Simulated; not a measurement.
# I2Sb2Se4Mn2, PBE with spin-orbit coupling: a self-consistent calculation at fixed positions

Program: an electronic-structure code (development build), plane waves with its own PAW datasets. The cell is strained, with displaced atoms. It was generated, and needn't be a real material.

## Input

Lengths are in Å, energies in eV and positions fractional. Keys for the starting density, mixing and convergence are left out.

```yaml
crystal:
  lattice:
    - [-0.066374, 4.109504, -0.040567]
    - [6.845134, -2.164274, -2.2e-05]
    - [0.2599, 0.097863, -10.238786]
  atoms:
    - { symbol: I, position: [0.389824, 0.755914, 0.936559] }
    - { symbol: I, position: [0.615638, 0.253567, 0.055301] }
    - { symbol: Sb, position: [0.323123, 0.606214, 0.308959] }
    - { symbol: Sb, position: [0.596947, 0.382526, 0.6641] }
    - { symbol: Se, position: [0.057175, 0.14607, 0.744458] }
    - { symbol: Se, position: [0.918649, 0.871299, 0.233863] }
    - { symbol: Se, position: [0.319634, 0.734935, 0.559976] }
    - { symbol: Se, position: [0.640252, 0.251642, 0.363042] }
    - { symbol: Mn, position: [0.027535, 0.996336, 0.480252] }
    - { symbol: Mn, position: [0.025925, 0.997806, 0.981547] }
kpoints:
  mp_grid: { grid: [5, 3, 2], shift: [0.5, 0.5, 0.0] }
magnetization:
  noncollinear: true
  spin_orbit: true
scf:
  occupations: { method: fermi_dirac }
hamiltonian:
  pseudopotentials: { kind: paw_fr }
  xc: pbe
basis:
  ecutwfc: 420
```

## Result

- Free energy: -57678.3251 eV per cell, -5767.8325 eV per atom (its zero depends on the PAW datasets)
- Energy extrapolated to zero smearing: -57678.0386 eV per cell
- Valence electrons: 158
- k-points at the start of the run: 16
- Spin: spinor wavefunctions, with every site's spin moment under 0.01 μB

Electrons near each atom are the smooth valence density's integral over a sphere (radii in Å: I 1.40, Sb 1.40, Se 1.40, Mn 1.40). The spheres may overlap, only waves up to 11 Å⁻¹ are summed, and the values aren't ionic charges.

| Atom | Electrons |
|---|---|
| I 1 | 15.09 |
| I 2 | 15.06 |
| Sb 3 | 12.87 |
| Sb 4 | 12.92 |
| Se 5 | 15.00 |
| Se 6 | 14.91 |
| Se 7 | 14.83 |
| Se 8 | 14.75 |
| Mn 9 | 13.90 |
| Mn 10 | 14.26 |

Long-wave Fourier components of the smooth valence density, as its integral over the cell times exp(-iG·r), in electrons:

| h k l | d, Å | Re | Im |
|---|---|---|---|
| 0 0 1 | 10.236 | -5.65 | -6.33 |
| 0 1 0 | 6.806 | 25.2 | -1.31 |
| 0 1 1 | 5.745 | 20.0 | -1.39 |
| 0 1 -1 | 5.594 | 1.15 | -1.21 |
| 0 0 2 | 5.118 | 11.8 | 5.23 |
| 0 1 2 | 4.149 | 10.9 | 16.4 |
| 0 1 -2 | 4.035 | 21.7 | 4.30 |
| 1 -1 0 | 3.968 | 9.59 | -3.40 |
| 1 0 0 | 3.897 | 0.86 | -7.03 |
| 1 -1 1 | 3.714 | -5.02 | 5.50 |
| 1 -1 -1 | 3.687 | 8.86 | -5.11 |
| 1 0 1 | 3.675 | 13.3 | 6.91 |
| 1 0 -1 | 3.610 | -13.4 | 4.39 |
| 0 0 3 | 3.412 | 30.9 | 9.16 |

A later search on this cell and these settings reached a state 400 meV per atom lower, so the state above isn't the ground state.
